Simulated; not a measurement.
# Cr3Se4, PBEsol: a self-consistent calculation at fixed positions

Program: an electronic-structure code (development build), plane waves with its own PAW datasets. The cell is a known structure type with other elements put in, then strained and with its atoms displaced. It was generated, and needn't be a real material.

## Input

Lengths are in Å, energies in eV and positions fractional. Keys for the starting density, mixing and convergence are left out.

```yaml
crystal:
  lattice:
    - [-0.003651, 3.619318, 0.005438]
    - [6.029937, -0.006064, -0.013059]
    - [-2.847639, 1.803595, -5.950164]
  atoms:
    - { symbol: Cr, position: [0.98716, 0.966765, 0.998343] }
    - { symbol: Cr, position: [0.277266, 0.721036, 0.47551] }
    - { symbol: Cr, position: [0.710023, 0.273714, 0.542782] }
    - { symbol: Se, position: [0.372695, 0.01461, 0.274281] }
    - { symbol: Se, position: [0.614526, 0.012458, 0.735653] }
    - { symbol: Se, position: [0.875275, 0.437577, 0.242779] }
    - { symbol: Se, position: [0.119002, 0.568, 0.76197] }
kpoints:
  mp_grid: { grid: [5, 4, 3], shift: [0.5, 0.5, 0.5] }
magnetization:
  spin_polarized: false
scf:
  occupations: { method: fermi_dirac, width: 0.1452 }
  lower_state_search: "off"
hamiltonian:
  pseudopotentials: { kind: paw }
  xc: pbesol
basis:
  ecutwfc: 420
```

## Result

- Free energy: -31744.8699 eV per cell, -4534.9814 eV per atom (its zero depends on the PAW datasets)
- Energy extrapolated to zero smearing: -31744.4490 eV per cell
- Valence electrons: 106
- k-points at the start of the run: 30
- Spin: not polarised

Electrons near each atom are the smooth valence density's integral over a sphere (radii in Å: Cr 1.40, Se 1.40). The spheres may overlap, only waves up to 11 Å⁻¹ are summed, and the values aren't ionic charges.

| Atom | Electrons |
|---|---|
| Cr 1 | 13.58 |
| Cr 2 | 13.36 |
| Cr 3 | 13.43 |
| Se 4 | 15.19 |
| Se 5 | 15.16 |
| Se 6 | 15.08 |
| Se 7 | 15.27 |

Long-wave Fourier components of the smooth valence density, as its integral over the cell times exp(-iG·r), in electrons:

| h k l | d, Å | Re | Im |
|---|---|---|---|
| 0 0 1 | 5.959 | -13.5 | 1.60 |
| 0 1 0 | 5.446 | 10.0 | 0.55 |
| 0 1 -1 | 5.314 | 17.0 | 2.44 |
| 1 0 0 | 3.466 | 5.76 | 0.29 |
| 1 0 1 | 3.460 | 13.5 | 0.85 |
| 0 1 1 | 3.365 | 3.75 | 2.62 |
| 0 1 -2 | 3.271 | 14.3 | 3.28 |
| 1 -1 1 | 3.106 | 6.17 | -3.22 |
| 1 1 0 | 3.100 | 3.56 | 4.56 |
| 0 2 -1 | 3.014 | 9.77 | 6.08 |
| 0 0 2 | 2.979 | -16.2 | 0.20 |
| 1 -1 0 | 2.775 | -41.6 | -4.08 |
| 1 1 1 | 2.765 | -40.4 | 3.87 |
| 1 1 -1 | 2.736 | 25.6 | 0.54 |

This state isn't known to be the ground state.
